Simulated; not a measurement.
# S14C, a composed functional: a self-consistent calculation at fixed positions

Program: an electronic-structure code (development build), plane waves with its own PAW datasets. The cell is strained, with displaced atoms. It was generated, and needn't be a real material.

## Input

Lengths are in Å, energies in eV and positions fractional. Keys for the starting density, mixing and convergence are left out.

```yaml
crystal:
  lattice:
    - [5.16701, 3.099102, 3.771979]
    - [-5.146275, 3.174722, 3.682771]
    - [0.075856, -6.480706, 3.892853]
  atoms:
    - { symbol: S, position: [0.301152, 0.675054, 0.996544] }
    - { symbol: S, position: [0.985702, 0.273599, 0.690224] }
    - { symbol: S, position: [0.687489, 0.000798, 0.296137] }
    - { symbol: S, position: [0.696054, 0.295586, 0.993379] }
    - { symbol: S, position: [0.000791, 0.667503, 0.311481] }
    - { symbol: S, position: [0.316526, 0.0198, 0.672417] }
    - { symbol: S, position: [0.231178, 0.856617, 0.221621] }
    - { symbol: S, position: [0.202836, 0.199235, 0.81908] }
    - { symbol: S, position: [0.86706, 0.203889, 0.215036] }
    - { symbol: S, position: [0.800928, 0.13979, 0.751224] }
    - { symbol: S, position: [0.13783, 0.749983, 0.771144] }
    - { symbol: S, position: [0.785837, 0.753329, 0.152193] }
    - { symbol: C, position: [0.511904, 0.486494, 0.491444] }
    - { symbol: S, position: [0.356039, 0.345874, 0.376129] }
    - { symbol: S, position: [0.623015, 0.626071, 0.653306] }
kpoints:
  mp_grid: { grid: [3, 3, 3], shift: [0.0, 0.5, 0.0] }
magnetization:
  spin_polarized: false
scf:
  occupations: { method: fermi_dirac }
  lower_state_search: "off"
hamiltonian:
  pseudopotentials: { kind: paw }
  xc: { exchange: { slater: 0.52, rpw86: 0.48 }, correlation: pbe }
total_charge: -2
basis:
  ecutwfc: 420
```

## Result

- Free energy: -12597.2261 eV per cell, -839.8151 eV per atom (its zero depends on the PAW datasets)
- Energy extrapolated to zero smearing: -12597.1036 eV per cell
- Valence electrons: 90
- k-points at the start of the run: 14
- Spin: not polarised

Electrons near each atom are the smooth valence density's integral over a sphere (radii in Å: S 1.32, C 1.06). The spheres may overlap, only waves up to 11 Å⁻¹ are summed, and the values aren't ionic charges.

| Atom | Electrons |
|---|---|
| S 1 | 5.40 |
| S 2 | 6.41 |
| S 3 | 5.47 |
| S 4 | 5.32 |
| S 5 | 5.41 |
| S 6 | 5.65 |
| S 7 | 5.33 |
| S 8 | 6.13 |
| S 9 | 5.44 |
| S 10 | 6.03 |
| S 11 | 5.29 |
| S 12 | 5.51 |
| C 13 | 4.26 |
| S 14 | 5.69 |
| S 15 | 5.64 |

Long-wave Fourier components of the smooth valence density, as its integral over the cell times exp(-iG·r), in electrons:

| h k l | d, Å | Re | Im |
|---|---|---|---|
| 0 0 1 | 7.464 | 0.30 | 1.13 |
| 1 0 0 | 7.061 | 4.04 | -0.05 |
| 0 1 0 | 7.009 | 2.67 | -1.89 |
| 0 1 -1 | 5.476 | -6.27 | 1.84 |
| 1 0 -1 | 5.410 | -3.19 | 0.61 |
| 1 -1 0 | 5.156 | -3.36 | 0.51 |
| 1 0 1 | 4.888 | 11.7 | 1.89 |
| 1 1 0 | 4.810 | 11.4 | -0.69 |
| 0 1 1 | 4.807 | 11.1 | 2.58 |
| 1 1 -1 | 4.370 | -8.20 | -1.97 |
| 1 -1 1 | 4.286 | -10.2 | 2.65 |
| 1 -1 -1 | 4.200 | -8.23 | -0.45 |
| 1 1 1 | 3.780 | 17.9 | 2.16 |
| 0 0 2 | 3.732 | -17.7 | -2.41 |

This state isn't known to be the ground state.
